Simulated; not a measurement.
# Eu4In2, r2SCAN: a self-consistent calculation at fixed positions

Program: an electronic-structure code (development build), plane waves with its own PAW datasets. The cell is a known structure type with other elements put in, at an estimated volume. It was generated, and needn't be a real material.

## Input

Lengths are in Å, energies in eV and positions fractional. Keys for the starting density, mixing and convergence are left out.

```yaml
crystal:
  lattice:
    - [2.578881, 4.46675, 0.0]
    - [-2.578881, 4.46675, 0.0]
    - [0.0, 0.0, 6.284968]
  atoms:
    - { symbol: Eu, position: [0.3333, 0.3334, 0.25] }
    - { symbol: Eu, position: [0.6666, 0.6667, 0.75] }
    - { symbol: Eu, position: [0.0, 0.0, 0.0] }
    - { symbol: Eu, position: [0.0, 0.0, 0.5] }
    - { symbol: In, position: [0.3333, 0.3334, 0.75] }
    - { symbol: In, position: [0.6666, 0.6667, 0.25] }
kpoints:
  mp_grid: { grid: [4, 4, 3], shift: [0.0, 0.0, 0.5] }
magnetization:
  spin_polarized: false
scf:
  occupations: { method: fermi_dirac }
  lower_state_search: standard
hamiltonian:
  pseudopotentials: { kind: paw }
  xc: r2scan
basis:
  ecutwfc: 500
```

## Result

- Free energy: -46316.1356 eV per cell, -7719.3559 eV per atom (its zero depends on the PAW datasets)
- Energy extrapolated to zero smearing: -46315.8921 eV per cell
- Valence electrons: 94
- k-points at the start of the run: 26 (the crystal's symmetry wasn't imposed)
- Spin: not polarised

Electrons near each atom are the smooth valence density's integral over a sphere (radii in Å: Eu 1.40, In 1.40). The spheres may overlap, only waves up to 11 Å⁻¹ are summed, and the values aren't ionic charges.

| Atom | Electrons |
|---|---|
| Eu 1 | 14.92 |
| Eu 2 | 14.92 |
| Eu 3 | 14.91 |
| Eu 4 | 14.91 |
| In 5 | 11.79 |
| In 6 | 11.79 |

Long-wave Fourier components of the smooth valence density, as its integral over the cell times exp(-iG·r), in electrons:

| h k l | d, Å | Re | Im |
|---|---|---|---|
| 0 1 0 | 4.467 | 2.66 | 0.01 |
| 1 0 0 | 4.467 | 2.66 | -0.01 |
| 1 1 0 | 4.467 | 2.66 | 0.00 |
| 0 1 1 | 3.641 | -3.98 | 0.00 |
| 0 1 -1 | 3.641 | 3.96 | 0.00 |
| 1 0 1 | 3.641 | -3.96 | 0.00 |
| 1 0 -1 | 3.641 | 3.98 | 0.00 |
| 1 1 1 | 3.641 | 3.96 | 0.00 |
| 1 1 -1 | 3.641 | -3.96 | 0.00 |
| 0 0 2 | 3.143 | -15.8 | -0.01 |
| 1 -1 0 | 2.579 | 46.1 | 0.01 |
| 1 2 0 | 2.579 | 46.0 | 0.00 |
| 2 1 0 | 2.579 | 46.0 | 0.00 |
| 0 1 2 | 2.570 | 31.0 | -0.01 |

This state isn't known to be the ground state.
